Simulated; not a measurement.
# Fe4Sb4Se4, r2SCAN: a self-consistent calculation at fixed positions

Program: an electronic-structure code (development build), plane waves with its own PAW datasets. The cell is a known structure type with other elements put in, at an estimated volume. It was generated, and needn't be a real material.

## Input

Lengths are in Å, energies in eV and positions fractional. Keys for the starting density, mixing and convergence are left out.

```yaml
crystal:
  lattice:
    - [6.149467, 0.0, 0.0]
    - [0.0, 6.057532, 0.0]
    - [2.316561, 0.0, 5.69645]
  atoms:
    - { symbol: Fe, position: [0.7, 0.015, 0.3] }
    - { symbol: Fe, position: [0.3, 0.515, 0.2] }
    - { symbol: Fe, position: [0.3, 0.985, 0.7] }
    - { symbol: Fe, position: [0.7, 0.485, 0.8] }
    - { symbol: Sb, position: [0.148, 0.13, 0.132] }
    - { symbol: Sb, position: [0.852, 0.63, 0.368] }
    - { symbol: Sb, position: [0.852, 0.87, 0.868] }
    - { symbol: Sb, position: [0.148, 0.37, 0.632] }
    - { symbol: Se, position: [0.645, 0.144, 0.667] }
    - { symbol: Se, position: [0.355, 0.644, 0.833] }
    - { symbol: Se, position: [0.355, 0.856, 0.333] }
    - { symbol: Se, position: [0.645, 0.356, 0.167] }
kpoints:
  mp_grid: { grid: [3, 3, 3], shift: [0.5, 0.5, 0.5] }
magnetization:
  spin_polarized: false
scf:
  occupations: { method: cold, width: 0.223 }
  lower_state_search: "off"
hamiltonian:
  pseudopotentials: { kind: paw }
  xc: r2scan
basis:
  ecutwfc: 500
```

## Result

- Free energy: -65853.8932 eV per cell, -5487.8244 eV per atom (its zero depends on the PAW datasets)
- Energy extrapolated to zero smearing: -65853.8932 eV per cell
- Valence electrons: 188
- k-points at the start of the run: 10
- Spin: not polarised

Electrons near each atom are the smooth valence density's integral over a sphere (radii in Å: Fe 1.40, Sb 1.40, Se 1.40). The spheres may overlap, only waves up to 11 Å⁻¹ are summed, and the values aren't ionic charges.

| Atom | Electrons |
|---|---|
| Fe 1 | 16.30 |
| Fe 2 | 16.30 |
| Fe 3 | 16.30 |
| Fe 4 | 16.30 |
| Sb 5 | 13.17 |
| Sb 6 | 13.17 |
| Sb 7 | 13.17 |
| Sb 8 | 13.17 |
| Se 9 | 15.39 |
| Se 10 | 15.39 |
| Se 11 | 15.39 |
| Se 12 | 15.39 |

Long-wave Fourier components of the smooth valence density, as its integral over the cell times exp(-iG·r), in electrons:

| h k l | d, Å | Re | Im |
|---|---|---|---|
| 1 0 0 | 5.696 | -22.4 | 0.00 |
| 0 1 1 | 4.150 | -11.7 | 0.00 |
| 0 1 -1 | 4.150 | -11.7 | 0.00 |
| 1 1 0 | 4.150 | 10.8 | 0.00 |
| 1 -1 0 | 4.150 | -10.8 | 0.00 |
| 1 1 1 | 3.902 | 34.8 | 0.00 |
| 1 -1 1 | 3.902 | 34.8 | 0.00 |
| 1 0 2 | 3.048 | -1.38 | 0.00 |
| 0 2 0 | 3.029 | 33.0 | 0.00 |
| 1 1 -1 | 2.987 | 13.4 | 0.00 |
| 1 -1 -1 | 2.987 | 13.4 | 0.00 |
| 0 0 2 | 2.848 | -60.4 | 0.00 |
| 2 0 0 | 2.848 | -56.4 | 0.00 |
| 1 1 2 | 2.723 | -12.1 | 0.00 |

This state isn't known to be the ground state.
